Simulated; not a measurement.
# TlPd, a composed functional: a self-consistent calculation at fixed positions

Program: an electronic-structure code (development build), plane waves with its own PAW datasets. The cell is a known structure type with other elements put in, at an estimated volume. It was generated, and needn't be a real material.

## Input

Lengths are in Å, energies in eV and positions fractional. Keys for the starting density, mixing and convergence are left out.

```yaml
crystal:
  lattice:
    - [3.152281, 0.0, 0.0]
    - [0.0, 3.152281, 0.0]
    - [0.0, 0.0, 3.78053]
  atoms:
    - { symbol: Tl, position: [0.0, 0.0, 0.0] }
    - { symbol: Pd, position: [0.5, 0.5, 0.5] }
kpoints:
  mp_grid: { grid: [4, 4, 3], shift: [0, 0, 0] }
magnetization:
  spin_polarized: false
scf:
  occupations: { method: fermi_dirac, width: 0.0121 }
hamiltonian:
  pseudopotentials: { kind: paw }
  xc: { exchange: pbe, correlation: pbe, exx: { coeff: 0.184 } }
basis:
  ecutwfc: 420
```

## Result

The hybrid ran on the mesh above. Its free energy and density were then corrected to a 6×6×5 mesh, by adding the change that a PBE run showed between the two meshes.

- Free energy: -18419.1119 eV per cell, -9209.5559 eV per atom (its zero depends on the PAW datasets)
- Valence electrons: 31
- k-points at the start of the run: 12
- Spin: not polarised

Electrons near each atom are the smooth valence density's integral over a sphere (radii in Å: Tl 1.40, Pd 1.40). The spheres may overlap, only waves up to 11 Å⁻¹ are summed, and the values aren't ionic charges.

| Atom | Electrons |
|---|---|
| Tl 1 | 11.37 |
| Pd 2 | 17.26 |

Long-wave Fourier components of the smooth valence density, as its integral over the cell times exp(-iG·r), in electrons:

| h k l | d, Å | Re | Im |
|---|---|---|---|
| 0 0 1 | 3.780 | -5.12 | 0.00 |
| 0 1 0 | 3.152 | -4.88 | 0.00 |
| 1 0 0 | 3.152 | -4.88 | 0.00 |
| 0 1 1 | 2.421 | 14.8 | 0.00 |
| 0 1 -1 | 2.421 | 14.8 | 0.00 |
| 1 0 1 | 2.421 | 14.8 | 0.00 |
| 1 0 -1 | 2.421 | 14.8 | 0.00 |
| 1 1 0 | 2.229 | 13.3 | 0.00 |
| 1 -1 0 | 2.229 | 13.3 | 0.00 |
| 1 1 1 | 1.920 | -3.46 | 0.00 |
| 1 1 -1 | 1.920 | -3.46 | 0.00 |
| 1 -1 1 | 1.920 | -3.46 | 0.00 |
| 1 -1 -1 | 1.920 | -3.46 | 0.00 |
| 0 0 2 | 1.890 | 10.2 | 0.00 |

This state isn't known to be the ground state.
